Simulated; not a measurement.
# SrP2Ni2, r2SCAN: a self-consistent calculation at fixed positions

Program: an electronic-structure code (development build), plane waves with its own PAW datasets. The cell is a crystal's, with a point defect. It was generated, and needn't be a real material.

## Input

Lengths are in Å, energies in eV and positions fractional. Keys for the starting density, mixing and convergence are left out.

```yaml
crystal:
  lattice:
    - [0.097823, 4.20437, -0.021775]
    - [3.984779, 0.097823, -0.041407]
    - [2.091916, 2.177714, -5.078075]
  atoms:
    - { symbol: Sr, position: [0.003928, 0.043895, 0.983216] }
    - { symbol: P, position: [0.39736, 0.369767, 0.217423] }
    - { symbol: P, position: [0.562557, 0.611479, 0.827251] }
    - { symbol: Ni, position: [0.752297, 0.299011, 0.474546] }
    - { symbol: Ni, position: [0.292992, 0.719541, 0.513954] }
kpoints:
  mp_grid: { grid: [5, 5, 4], shift: [0.5, 0.5, 0.5] }
magnetization:
  spin_polarized: false
scf:
  occupations: { method: fermi_dirac }
  lower_state_search: "off"
hamiltonian:
  pseudopotentials: { kind: paw }
  xc: r2scan
basis:
  ecutwfc: 500
```

## Result

- Free energy: -16766.1297 eV per cell, -3353.2259 eV per atom (its zero depends on the PAW datasets)
- Energy extrapolated to zero smearing: -16766.0786 eV per cell
- Valence electrons: 56
- k-points at the start of the run: 50
- Spin: not polarised

Electrons near each atom are the smooth valence density's integral over a sphere (radii in Å: Sr 1.40, P 1.39, Ni 1.38). The spheres may overlap, only waves up to 11 Å⁻¹ are summed, and the values aren't ionic charges.

| Atom | Electrons |
|---|---|
| Sr 1 | 8.20 |
| P 2 | 5.02 |
| P 3 | 4.97 |
| Ni 4 | 17.49 |
| Ni 5 | 17.54 |

Long-wave Fourier components of the smooth valence density, as the integral over the cell of the density times exp(-iG·r), in electrons:

| h k l | d, Å | Re | Im |
|---|---|---|---|
| 0 0 1 | 5.045 | -22.5 | -0.72 |
| 1 0 1 | 3.891 | 9.39 | -0.27 |
| 1 0 0 | 3.865 | -2.51 | -0.17 |
| 0 1 1 | 3.729 | 4.89 | -0.72 |
| 0 1 0 | 3.678 | -5.51 | -1.34 |
| 1 1 1 | 2.961 | -18.9 | 3.72 |
| 1 -1 0 | 2.823 | -17.4 | 3.34 |
| 1 0 2 | 2.638 | -4.70 | 1.21 |
| 1 0 -1 | 2.613 | 4.27 | -0.40 |
| 0 1 2 | 2.595 | 3.96 | -0.31 |
| 1 1 2 | 2.578 | 29.5 | -3.61 |
| 0 1 -1 | 2.544 | 13.4 | -2.04 |
| 1 1 0 | 2.530 | 28.4 | -5.89 |
| 0 0 2 | 2.523 | 25.8 | 3.06 |

This state isn't known to be the ground state. Spin polarisation was switched off, and a magnetic state may lie much lower.
